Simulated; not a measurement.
# Li4Y4O8, PBE: a self-consistent calculation at fixed positions

Program: an electronic-structure code (development build), plane waves with its own PAW datasets. The cell is disordered. It was generated, and needn't be a real material.

## Input

Lengths are in Å, energies in eV and positions fractional. Keys for the starting density, mixing and convergence are left out.

```yaml
crystal:
  lattice:
    - [6.253115, -0.772178, 0.350882]
    - [0.990161, 5.890135, -0.921826]
    - [0.140874, -0.083352, 6.057116]
  atoms:
    - { symbol: Li, position: [0.751878, 0.171265, 0.838037] }
    - { symbol: Li, position: [0.206106, 0.807439, 0.911579] }
    - { symbol: Li, position: [0.998215, 0.307167, 0.122955] }
    - { symbol: Li, position: [0.860104, 0.39472, 0.543866] }
    - { symbol: "Y", position: [0.539409, 0.209644, 0.278002] }
    - { symbol: "Y", position: [0.752456, 0.72235, 0.934428] }
    - { symbol: "Y", position: [0.86031, 0.843057, 0.444251] }
    - { symbol: "Y", position: [0.365014, 0.724262, 0.321172] }
    - { symbol: O, position: [0.501045, 0.434002, 0.814456] }
    - { symbol: O, position: [0.058214, 0.310154, 0.779761] }
    - { symbol: O, position: [0.135211, 0.539475, 0.669695] }
    - { symbol: O, position: [0.105132, 0.148822, 0.521225] }
    - { symbol: O, position: [0.169709, 0.39734, 0.401518] }
    - { symbol: O, position: [0.22746, 0.079432, 0.740908] }
    - { symbol: O, position: [0.373871, 0.231412, 0.927116] }
    - { symbol: O, position: [0.487993, 0.102933, 0.655875] }
kpoints:
  mp_grid: { grid: [3, 3, 3], shift: [0.0, 0.5, 0.0] }
magnetization:
  spin_polarized: false
scf:
  occupations: { method: fermi_dirac }
  lower_state_search: "off"
hamiltonian:
  pseudopotentials: { kind: paw }
  xc: pbe
basis:
  ecutwfc: 420
```

## Result

- Free energy: -20730.7643 eV per cell, -1295.6728 eV per atom (its zero depends on the PAW datasets)
- Energy extrapolated to zero smearing: -20730.6079 eV per cell
- Valence electrons: 104
- k-points at the start of the run: 14
- Spin: not polarised

Electrons near each atom are the smooth valence density's integral over a sphere (radii in Å: Li 1.40, Y 1.40, O 0.95). The spheres may overlap, only waves up to 11 Å⁻¹ are summed, and the values aren't ionic charges.

| Atom | Electrons |
|---|---|
| Li 1 | 3.09 |
| Li 2 | 2.87 |
| Li 3 | 2.90 |
| Li 4 | 3.28 |
| Y 5 | 8.91 |
| Y 6 | 8.93 |
| Y 7 | 8.96 |
| Y 8 | 8.87 |
| O 9 | 5.44 |
| O 10 | 5.53 |
| O 11 | 5.47 |
| O 12 | 5.52 |
| O 13 | 5.54 |
| O 14 | 5.51 |
| O 15 | 5.50 |
| O 16 | 5.51 |

Long-wave Fourier components of the smooth valence density, as the integral over the cell of the density times exp(-iG·r), in electrons:

| h k l | d, Å | Re | Im |
|---|---|---|---|
| 1 0 0 | 6.283 | -2.13 | -10.9 |
| 0 1 0 | 5.957 | -0.41 | -13.0 |
| 0 0 1 | 5.957 | -10.5 | 11.8 |
| 0 1 -1 | 4.611 | -14.0 | 2.27 |
| 1 0 1 | 4.524 | -4.86 | 12.8 |
| 1 1 0 | 4.431 | -16.1 | 6.97 |
| 1 -1 0 | 4.222 | 8.05 | -0.50 |
| 1 0 -1 | 4.146 | -13.9 | 1.09 |
| 0 1 1 | 3.901 | 5.86 | 0.20 |
| 1 -1 1 | 3.771 | 10.3 | -1.64 |
| 1 1 -1 | 3.665 | -4.03 | 5.73 |
| 1 1 1 | 3.455 | 5.47 | -10.7 |
| 1 -1 -1 | 3.190 | -1.84 | -12.9 |
| 2 0 0 | 3.141 | 1.83 | -2.60 |

This state isn't known to be the ground state.
